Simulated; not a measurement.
# NiO2H2, r2SCAN0: a self-consistent calculation at fixed positions

Program: an electronic-structure code (development build), plane waves with its own PAW datasets. The cell is strained, with displaced atoms. It was generated, and needn't be a real material.

## Input

Lengths are in Å, energies in eV and positions fractional. Keys for the starting density, mixing and convergence are left out.

```yaml
crystal:
  lattice:
    - [3.003384, 0.02931, -0.045021]
    - [-1.476309, 2.7049, 0.098508]
    - [-0.066319, 0.129269, 4.42612]
  atoms:
    - { symbol: Ni, position: [0.971141, 0.957225, 0.975679], spin: 2.0 }
    - { symbol: O, position: [0.383028, 0.659896, 0.218783] }
    - { symbol: O, position: [0.71865, 0.3649, 0.792009] }
    - { symbol: H, position: [0.300544, 0.665586, 0.454903] }
    - { symbol: H, position: [0.663219, 0.361808, 0.535987] }
kpoints:
  mp_grid: { grid: [4, 4, 2], shift: [0, 0, 0] }
magnetization:
  spin_polarized: true
scf:
  occupations: { method: fermi_dirac }
hamiltonian:
  pseudopotentials: { kind: paw }
  xc: r2scan0
basis:
  ecutwfc: 500
```

## Result

The hybrid ran on the mesh above. Its free energy and density were then corrected to a 7×7×4 mesh, by adding the change that an r2SCAN run showed between the two meshes.

- Free energy: -7010.9268 eV per cell, -1402.1854 eV per atom (its zero depends on the PAW datasets)
- Valence electrons: 32
- k-points at the start of the run: 20
- Spin: collinear
- Total spin moment of the cell: about 2.0 μB

Electrons near each atom are the smooth valence density's integral over a sphere (radii in Å: Ni 1.38, O 0.95, H 0.66). The spheres may overlap, only waves up to 11 Å⁻¹ are summed, and the values aren't ionic charges. The spin moments are the program's own, from other spheres that don't overlap.

| Atom | Electrons | Spin moment, μB |
|---|---|---|
| Ni 1 | 18.18 | 1.69 |
| O 2 | 5.85 | 0.06 |
| O 3 | 5.88 | 0.08 |
| H 4 | 0.81 | 0.00 |
| H 5 | 0.71 | 0.00 |

Long-wave Fourier components of the smooth valence density, as the integral over the cell of the density times exp(-iG·r), in electrons:

| h k l | d, Å | Re | Im |
|---|---|---|---|
| 0 0 1 | 4.419 | 16.3 | 2.20 |
| 0 1 0 | 2.716 | 6.82 | 3.85 |
| 1 0 0 | 2.650 | 8.23 | 3.52 |
| 1 -1 0 | 2.605 | 8.95 | -0.39 |
| 0 1 1 | 2.376 | 16.2 | 4.29 |
| 1 -1 -1 | 2.299 | 4.52 | -1.31 |
| 1 0 1 | 2.274 | 4.59 | 6.18 |
| 1 0 -1 | 2.272 | 17.1 | -1.13 |
| 0 1 -1 | 2.257 | 5.21 | 1.59 |
| 0 0 2 | 2.210 | 5.09 | 3.89 |
| 1 -1 1 | 2.193 | 17.0 | -0.66 |
| 0 1 2 | 1.764 | 11.8 | 4.51 |
| 1 -1 -2 | 1.732 | 8.37 | -3.51 |
| 1 0 2 | 1.698 | 8.33 | 4.14 |

This state isn't known to be the ground state. The atoms' spin moments are those before the correction to the finer mesh.
